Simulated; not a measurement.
# Gd8Rb4Cu4S16, PBEsol: a self-consistent calculation at fixed positions

Program: an electronic-structure code (development build), plane waves with its own PAW datasets. The cell is strained, with displaced atoms. It was generated, and needn't be a real material.

## Input

Lengths are in Å, energies in eV and positions fractional. Keys for the starting density, mixing and convergence are left out.

```yaml
crystal:
  lattice:
    - [7.62805, 0.057263, -0.386497]
    - [1.857984, -6.829395, -0.13837]
    - [4.480938, -0.0555, -13.819672]
  atoms:
    - { symbol: Gd, position: [0.213751, 0.268695, 0.935813] }
    - { symbol: Gd, position: [0.715357, 0.261604, 0.938194] }
    - { symbol: Gd, position: [0.092637, 0.732323, 0.440689] }
    - { symbol: Gd, position: [0.592958, 0.72643, 0.435312] }
    - { symbol: Gd, position: [0.290455, 0.73683, 0.056994] }
    - { symbol: Gd, position: [0.789188, 0.732178, 0.060354] }
    - { symbol: Gd, position: [0.4049, 0.268193, 0.562203] }
    - { symbol: Gd, position: [0.897237, 0.265626, 0.565567] }
    - { symbol: Rb, position: [0.176724, 0.778548, 0.751892] }
    - { symbol: Rb, position: [0.681614, 0.786188, 0.752531] }
    - { symbol: Rb, position: [0.316044, 0.216866, 0.250292] }
    - { symbol: Rb, position: [0.816686, 0.216887, 0.254521] }
    - { symbol: Cu, position: [0.040392, 0.331266, 0.749799] }
    - { symbol: Cu, position: [0.545643, 0.330022, 0.750999] }
    - { symbol: Cu, position: [0.4569, 0.663899, 0.249452] }
    - { symbol: Cu, position: [0.951538, 0.673486, 0.25091] }
    - { symbol: S, position: [0.338487, 0.152662, 0.747665] }
    - { symbol: S, position: [0.835701, 0.146542, 0.749845] }
    - { symbol: S, position: [0.15925, 0.852377, 0.24894] }
    - { symbol: S, position: [0.66138, 0.849809, 0.246338] }
    - { symbol: S, position: [0.432955, 0.48055, 0.39062] }
    - { symbol: S, position: [0.936775, 0.480888, 0.389868] }
    - { symbol: S, position: [0.421528, 0.518832, 0.890865] }
    - { symbol: S, position: [0.919471, 0.525026, 0.889571] }
    - { symbol: S, position: [0.066628, 0.526973, 0.6116] }
    - { symbol: S, position: [0.564836, 0.516137, 0.609442] }
    - { symbol: S, position: [0.077157, 0.474456, 0.112627] }
    - { symbol: S, position: [0.576798, 0.472797, 0.110476] }
    - { symbol: S, position: [0.005602, 0.9997, 0.995567] }
    - { symbol: S, position: [0.505769, 0.000791, 0.001292] }
    - { symbol: S, position: [0.248557, 0.998294, 0.502947] }
    - { symbol: S, position: [0.745322, 0.999409, 0.497328] }
kpoints:
  mp_grid: { grid: [3, 3, 2], shift: [0.5, 0.5, 0.0] }
magnetization:
  spin_polarized: false
scf:
  occupations: { method: fermi_dirac, width: 0.0649 }
  lower_state_search: "off"
hamiltonian:
  pseudopotentials: { kind: paw }
  xc: pbesol
basis:
  ecutwfc: 420
```

## Result

- Free energy: -127198.7400 eV per cell, -3974.9606 eV per atom (its zero depends on the PAW datasets)
- Energy extrapolated to zero smearing: -127196.8783 eV per cell
- Valence electrons: 352
- k-points at the start of the run: 10
- Spin: not polarised

Electrons near each atom are the smooth valence density's integral over a sphere (radii in Å: Gd 1.40, Rb 1.40, Cu 1.40, S 1.32). The spheres may overlap, only waves up to 11 Å⁻¹ are summed, and the values aren't ionic charges.

| Atom | Electrons |
|---|---|
| Gd 1 | 15.95 |
| Gd 2 | 15.95 |
| Gd 3 | 15.94 |
| Gd 4 | 15.95 |
| Gd 5 | 15.92 |
| Gd 6 | 15.94 |
| Gd 7 | 15.96 |
| Gd 8 | 15.94 |
| Rb 9 | 7.51 |
| Rb 10 | 7.51 |
| Rb 11 | 7.51 |
| Rb 12 | 7.51 |
| Cu 13 | 18.88 |
| Cu 14 | 18.93 |
| Cu 15 | 18.87 |
| Cu 16 | 18.90 |
| S 17 | 5.48 |
| S 18 | 5.50 |
| S 19 | 5.45 |
| S 20 | 5.48 |
| S 21 | 5.47 |
| S 22 | 5.44 |
| S 23 | 5.46 |
| S 24 | 5.44 |
| S 25 | 5.44 |
| S 26 | 5.46 |
| S 27 | 5.41 |
| S 28 | 5.42 |
| S 29 | 5.37 |
| S 30 | 5.38 |
| S 31 | 5.34 |
| S 32 | 5.34 |

Long-wave Fourier components of the smooth valence density, as its integral over the cell times exp(-iG·r), in electrons:

| h k l | d, Å | Re | Im |
|---|---|---|---|
| 0 0 1 | 13.574 | 0.40 | 1.32 |
| 1 0 1 | 7.268 | 0.34 | 0.86 |
| 1 0 0 | 6.936 | -0.29 | 1.91 |
| 0 1 0 | 6.843 | -50.3 | -0.29 |
| 0 0 2 | 6.787 | -3.82 | 1.47 |
| 0 1 1 | 6.143 | 93.6 | 0.68 |
| 0 1 -1 | 6.078 | -90.9 | -0.04 |
| 1 0 2 | 5.984 | -0.77 | -1.30 |
| 1 1 1 | 5.767 | -2.24 | 0.07 |
| 1 1 0 | 5.572 | 1.66 | 1.63 |
| 1 0 -1 | 5.464 | -0.36 | -1.22 |
| 1 1 2 | 5.079 | 1.06 | 0.38 |
| 0 1 2 | 4.851 | 18.8 | 1.08 |
| 0 1 -2 | 4.787 | 21.1 | 2.11 |

This state isn't known to be the ground state.
